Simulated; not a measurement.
# N2S8C2, r2SCAN: a self-consistent calculation at fixed positions

Program: an electronic-structure code (development build), plane waves with its own PAW datasets. The cell is disordered. It was generated, and needn't be a real material.

## Input

Lengths are in Å, energies in eV and positions fractional. Keys for the starting density, mixing and convergence are left out.

```yaml
crystal:
  lattice:
    - [6.659477, 0.504088, -0.988519]
    - [-0.031382, 6.512158, 0.699865]
    - [0.868882, 0.033037, 5.37968]
  atoms:
    - { symbol: "N", position: [0.653778, 0.262215, 0.839696] }
    - { symbol: S, position: [0.01174, 0.703683, 0.55165] }
    - { symbol: S, position: [0.986648, 0.261466, 0.582872] }
    - { symbol: S, position: [0.858429, 0.557266, 0.033579] }
    - { symbol: S, position: [0.239167, 0.333338, 0.013451] }
    - { symbol: S, position: [0.475436, 0.621421, 0.663064] }
    - { symbol: S, position: [0.831474, 0.978076, 0.152682] }
    - { symbol: "N", position: [0.432944, 0.99237, 0.916515] }
    - { symbol: C, position: [0.693809, 0.951846, 0.619699] }
    - { symbol: C, position: [0.420333, 0.657458, 0.14274] }
    - { symbol: S, position: [0.30503, 0.999839, 0.405182] }
    - { symbol: S, position: [0.597899, 0.307624, 0.349708] }
kpoints:
  mp_grid: { grid: [3, 3, 4], shift: [0.0, 0.5, 0.5] }
magnetization:
  spin_polarized: false
scf:
  occupations: { method: gaussian, width: 0.0628 }
  lower_state_search: "off"
hamiltonian:
  pseudopotentials: { kind: paw }
  xc: r2scan
basis:
  ecutwfc: 500
```

## Result

- Free energy: -8486.2713 eV per cell, -707.1893 eV per atom (its zero depends on the PAW datasets)
- Energy extrapolated to zero smearing: -8486.2576 eV per cell
- Valence electrons: 66
- k-points at the start of the run: 18
- Spin: not polarised

Electrons near each atom are the smooth valence density's integral over a sphere (radii in Å: N 1.02, S 1.32, C 1.06). The spheres may overlap, only waves up to 11 Å⁻¹ are summed, and the values aren't ionic charges.

| Atom | Electrons |
|---|---|
| N 1 | 4.12 |
| S 2 | 4.78 |
| S 3 | 4.76 |
| S 4 | 4.75 |
| S 5 | 4.75 |
| S 6 | 4.78 |
| S 7 | 4.77 |
| N 8 | 4.11 |
| C 9 | 2.86 |
| C 10 | 2.85 |
| S 11 | 4.75 |
| S 12 | 4.78 |

Long-wave Fourier components of the smooth valence density, as its integral over the cell times exp(-iG·r), in electrons:

| h k l | d, Å | Re | Im |
|---|---|---|---|
| 1 0 0 | 6.741 | -5.77 | 4.20 |
| 0 1 0 | 6.500 | 1.26 | -3.62 |
| 0 0 1 | 5.416 | 0.34 | 1.88 |
| 1 1 0 | 4.808 | -0.54 | 0.69 |
| 1 -1 0 | 4.561 | -4.35 | -0.79 |
| 0 1 1 | 4.407 | -2.08 | -3.66 |
| 1 0 1 | 4.237 | -5.13 | -0.87 |
| 1 0 -1 | 4.207 | -2.01 | 1.95 |
| 0 1 -1 | 3.952 | -2.90 | -1.04 |
| 1 1 1 | 3.761 | -3.91 | -0.18 |
| 1 -1 -1 | 3.620 | 2.94 | 4.31 |
| 1 1 -1 | 3.450 | -5.74 | 2.23 |
| 2 0 0 | 3.371 | 2.85 | 4.84 |
| 1 -1 1 | 3.370 | -1.91 | -2.90 |

This state isn't known to be the ground state.
